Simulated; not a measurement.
# Si2S2Cr2, HSE06: a self-consistent calculation at fixed positions

Program: an electronic-structure code (development build), plane waves with its own PAW datasets. The cell is a known structure type with other elements put in, at an estimated volume. It was generated, and needn't be a real material.

## Input

Lengths are in Å, energies in eV and positions fractional. Keys for the starting density, mixing and convergence are left out.

```yaml
crystal:
  lattice:
    - [3.370135, 0.0, 0.0]
    - [0.0, 3.370135, 0.0]
    - [0.0, 0.0, 7.774373]
  atoms:
    - { symbol: Si, position: [0.0, 0.0, 0.0], spin: 0.0 }
    - { symbol: Si, position: [0.5, 0.5, 0.0], spin: 0.0 }
    - { symbol: S, position: [0.5, 0.0, 0.6219], spin: 0.0 }
    - { symbol: S, position: [0.0, 0.5, 0.3781], spin: 0.0 }
    - { symbol: Cr, position: [0.5, 0.0, 0.2574], spin: 3.0 }
    - { symbol: Cr, position: [0.0, 0.5, 0.7426], spin: -3.0 }
kpoints:
  mp_grid: { grid: [5, 5, 3], shift: [0, 0, 0] }
magnetization:
  spin_polarized: true
scf:
  occupations: { method: fermi_dirac, width: 0.0944 }
hamiltonian:
  pseudopotentials: { kind: paw }
  xc: hse06
basis:
  ecutwfc: 420
```

## Result

- Free energy: -9831.7977 eV per cell, -1638.6329 eV per atom (its zero depends on the PAW datasets)
- Energy extrapolated to zero smearing: -9831.7798 eV per cell
- Valence electrons: 48
- k-points at the start of the run: 12
- Spin: collinear
- Total spin moment of the cell: about 0.0 μB

Electrons near each atom are the smooth valence density's integral over a sphere (radii in Å: Si 1.40, S 1.32, Cr 1.40). The spheres may overlap, only waves up to 11 Å⁻¹ are summed, and the values aren't ionic charges. The spin moments are the program's own, from other spheres that don't overlap.

| Atom | Electrons | Spin moment, μB |
|---|---|---|
| Si 1 | 3.82 | 0.00 |
| Si 2 | 3.82 | 0.00 |
| S 3 | 5.33 | 0.18 |
| S 4 | 5.33 | -0.18 |
| Cr 5 | 13.27 | 3.00 |
| Cr 6 | 13.27 | -3.00 |

Long-wave Fourier components of the smooth valence density, as its integral over the cell times exp(-iG·r), in electrons:

| h k l | d, Å | Re | Im |
|---|---|---|---|
| 0 0 1 | 7.774 | -2.24 | 0.00 |
| 0 0 2 | 3.887 | -17.4 | 0.00 |
| 0 1 1 | 3.092 | 0.00 | -15.2 |
| 0 1 -1 | 3.092 | 0.00 | 15.2 |
| 1 0 1 | 3.092 | 0.00 | 15.2 |
| 1 0 -1 | 3.092 | 0.00 | -15.2 |
| 0 0 3 | 2.591 | 6.04 | 0.00 |
| 0 1 2 | 2.546 | 0.00 | -2.29 |
| 0 1 -2 | 2.546 | 0.00 | 2.29 |
| 1 0 2 | 2.546 | 0.00 | 2.29 |
| 1 0 -2 | 2.546 | 0.00 | -2.29 |
| 1 1 0 | 2.383 | -18.1 | 0.00 |
| 1 -1 0 | 2.383 | -18.1 | 0.00 |
| 1 1 1 | 2.278 | 3.16 | 0.00 |

This state isn't known to be the ground state. A hybrid can settle in a wrong state on a partly filled d or f shell, so these values are doubtful.
